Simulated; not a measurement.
# FCu, PBE: a self-consistent calculation at fixed positions

Program: an electronic-structure code (development build), plane waves with its own PAW datasets. The cell is a known structure type with other elements put in, at an estimated volume. It was generated, and needn't be a real material.

## Input

Lengths are in Å, energies in eV and positions fractional. Keys for the starting density, mixing and convergence are left out.

```yaml
crystal:
  lattice:
    - [2.823687, 0.0, 0.0]
    - [0.0, 2.823687, 0.0]
    - [0.0, 0.0, 2.823687]
  atoms:
    - { symbol: F, position: [0.0, 0.0, 0.0] }
    - { symbol: Cu, position: [0.5, 0.5, 0.5] }
kpoints:
  mp_grid: { grid: [6, 6, 6], shift: [0.5, 0.5, 0.5] }
magnetization:
  spin_polarized: false
scf:
  occupations: { method: fermi_dirac }
  lower_state_search: "off"
hamiltonian:
  pseudopotentials: { kind: paw }
  xc: pbe
basis:
  ecutwfc: 420
```

## Result

- Free energy: -7432.1787 eV per cell, -3716.0894 eV per atom (its zero depends on the PAW datasets)
- Energy extrapolated to zero smearing: -7432.1610 eV per cell
- Valence electrons: 26
- k-points at the start of the run: 10
- Spin: not polarised

Electrons near each atom are the smooth valence density's integral over a sphere (radii in Å: F 0.96, Cu 1.40). The spheres may overlap, only waves up to 11 Å⁻¹ are summed, and the values aren't ionic charges.

| Atom | Electrons |
|---|---|
| F 1 | 6.61 |
| Cu 2 | 17.99 |

Long-wave Fourier components of the smooth valence density, as its integral over the cell times exp(-iG·r), in electrons:

| h k l | d, Å | Re | Im |
|---|---|---|---|
| 0 0 1 | 2.824 | -8.91 | 0.00 |
| 0 1 0 | 2.824 | -8.91 | 0.00 |
| 1 0 0 | 2.824 | -8.91 | 0.00 |
| 0 1 1 | 1.997 | 15.5 | 0.00 |
| 0 1 -1 | 1.997 | 15.5 | 0.00 |
| 1 0 1 | 1.997 | 15.5 | 0.00 |
| 1 0 -1 | 1.997 | 15.5 | 0.00 |
| 1 1 0 | 1.997 | 15.5 | 0.00 |
| 1 -1 0 | 1.997 | 15.5 | 0.00 |
| 1 1 1 | 1.630 | -6.59 | 0.00 |
| 1 1 -1 | 1.630 | -6.59 | 0.00 |
| 1 -1 1 | 1.630 | -6.59 | 0.00 |
| 1 -1 -1 | 1.630 | -6.59 | 0.00 |
| 0 0 2 | 1.412 | 10.4 | 0.00 |

This state isn't known to be the ground state.
